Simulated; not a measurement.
# BaPb, r2SCAN: a self-consistent calculation at fixed positions

Program: an electronic-structure code (development build), plane waves with its own PAW datasets. The cell is a crystal's, with a point defect. It was generated, and needn't be a real material.

## Input

Lengths are in Å, energies in eV and positions fractional. Keys for the starting density, mixing and convergence are left out.

```yaml
crystal:
  lattice:
    - [-0.121729, 3.327782, 3.269495]
    - [3.290186, -0.143524, 3.29129]
    - [3.268587, 3.327977, -0.121924]
  atoms:
    - { symbol: Ba, position: [0.016509, 0.991558, 0.991105] }
    - { symbol: Pb, position: [0.531383, 0.493429, 0.5071] }
kpoints:
  mp_grid: { grid: [5, 5, 5], shift: [0.0, 0.0, 0.0] }
magnetization:
  spin_polarized: false
scf:
  occupations: { method: tetrahedron }
  lower_state_search: "off"
hamiltonian:
  pseudopotentials: { kind: paw }
  xc: r2scan
basis:
  ecutwfc: 500
```

## Result

- Free energy: -17885.5881 eV per cell, -8942.7940 eV per atom (its zero depends on the PAW datasets)
- Valence electrons: 24
- k-points at the start of the run: 63
- Spin: not polarised

Electrons near each atom are the smooth valence density's integral over a sphere (radii in Å: Ba 1.40, Pb 1.40). The spheres may overlap, only waves up to 11 Å⁻¹ are summed, and the values aren't ionic charges.

| Atom | Electrons |
|---|---|
| Ba 1 | 7.43 |
| Pb 2 | 12.15 |

Long-wave Fourier components of the smooth valence density, as its integral over the cell times exp(-iG·r), in electrons:

| h k l | d, Å | Re | Im |
|---|---|---|---|
| 0 1 0 | 3.948 | -4.43 | -0.12 |
| 0 0 1 | 3.917 | -4.42 | 0.71 |
| 1 0 0 | 3.917 | -4.27 | 1.34 |
| 1 1 1 | 3.731 | -4.19 | 1.84 |
| 1 0 1 | 3.395 | 12.3 | -2.23 |
| 1 1 0 | 3.338 | 12.3 | -1.50 |
| 0 1 1 | 3.337 | 12.3 | 0.41 |
| 0 1 -1 | 2.434 | 7.85 | 0.49 |
| 1 -1 0 | 2.433 | 7.67 | -1.69 |
| 1 0 -1 | 2.398 | 7.56 | -1.18 |
| 2 1 1 | 2.330 | 6.86 | -2.29 |
| 1 1 2 | 2.330 | 7.12 | -1.21 |
| 1 2 1 | 2.324 | 7.17 | -0.75 |
| 1 -1 1 | 2.085 | -3.12 | 1.14 |

This state isn't known to be the ground state.
